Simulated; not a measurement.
# Pd2Zr, BLYP: a self-consistent calculation at fixed positions

Program: an electronic-structure code (development build), plane waves with its own PAW datasets. The cell is a known structure type with other elements put in, then strained and with its atoms displaced. It was generated, and needn't be a real material.

## Input

Lengths are in Å, energies in eV and positions fractional. Keys for the starting density, mixing and convergence are left out.

```yaml
crystal:
  lattice:
    - [0.019102, -0.029744, 3.852017]
    - [2.870285, -0.052123, 0.014596]
    - [1.350025, 4.082886, -1.95166]
  atoms:
    - { symbol: Pd, position: [0.322712, 0.627741, 0.6747] }
    - { symbol: Pd, position: [0.661499, 0.320319, 0.338415] }
    - { symbol: Zr, position: [0.000617, 0.987021, 0.015487] }
kpoints:
  mp_grid: { grid: [5, 7, 5], shift: [0.5, 0.0, 0.5] }
magnetization:
  spin_polarized: false
scf:
  occupations: { method: fermi_dirac }
  lower_state_search: "off"
hamiltonian:
  pseudopotentials: { kind: paw }
  xc: blyp
basis:
  ecutwfc: 420
```

## Result

- Free energy: -18172.9579 eV per cell, -6057.6526 eV per atom (its zero depends on the PAW datasets)
- Energy extrapolated to zero smearing: -18172.9307 eV per cell
- Valence electrons: 48
- k-points at the start of the run: 88
- Spin: not polarised

Electrons near each atom are the smooth valence density's integral over a sphere (radii in Å: Pd 1.40, Zr 1.40). The spheres may overlap, only waves up to 11 Å⁻¹ are summed, and the values aren't ionic charges.

| Atom | Electrons |
|---|---|
| Pd 1 | 17.66 |
| Pd 2 | 17.67 |
| Zr 3 | 10.39 |

Long-wave Fourier components of the smooth valence density, as the integral over the cell of the density times exp(-iG·r), in electrons:

| h k l | d, Å | Re | Im |
|---|---|---|---|
| 0 0 1 | 4.092 | -5.92 | -0.20 |
| 1 0 -1 | 3.506 | -6.59 | -0.58 |
| 1 0 0 | 3.464 | -5.61 | -0.65 |
| 0 1 0 | 2.739 | -6.85 | -1.57 |
| 0 1 1 | 2.677 | -4.03 | -1.21 |
| 1 1 0 | 2.311 | 21.6 | 4.11 |
| 1 -1 -1 | 2.290 | 21.8 | -1.24 |
| 1 0 -2 | 2.243 | 21.0 | 3.02 |
| 1 0 1 | 2.210 | 20.8 | -0.24 |
| 1 1 -1 | 2.047 | -2.72 | -0.98 |
| 0 0 2 | 2.046 | -4.67 | 0.00 |
| 1 -1 0 | 2.016 | -3.39 | 0.48 |
| 0 1 -1 | 2.014 | 17.7 | 3.57 |
| 1 -1 -2 | 1.982 | -4.76 | 0.59 |

This state isn't known to be the ground state.
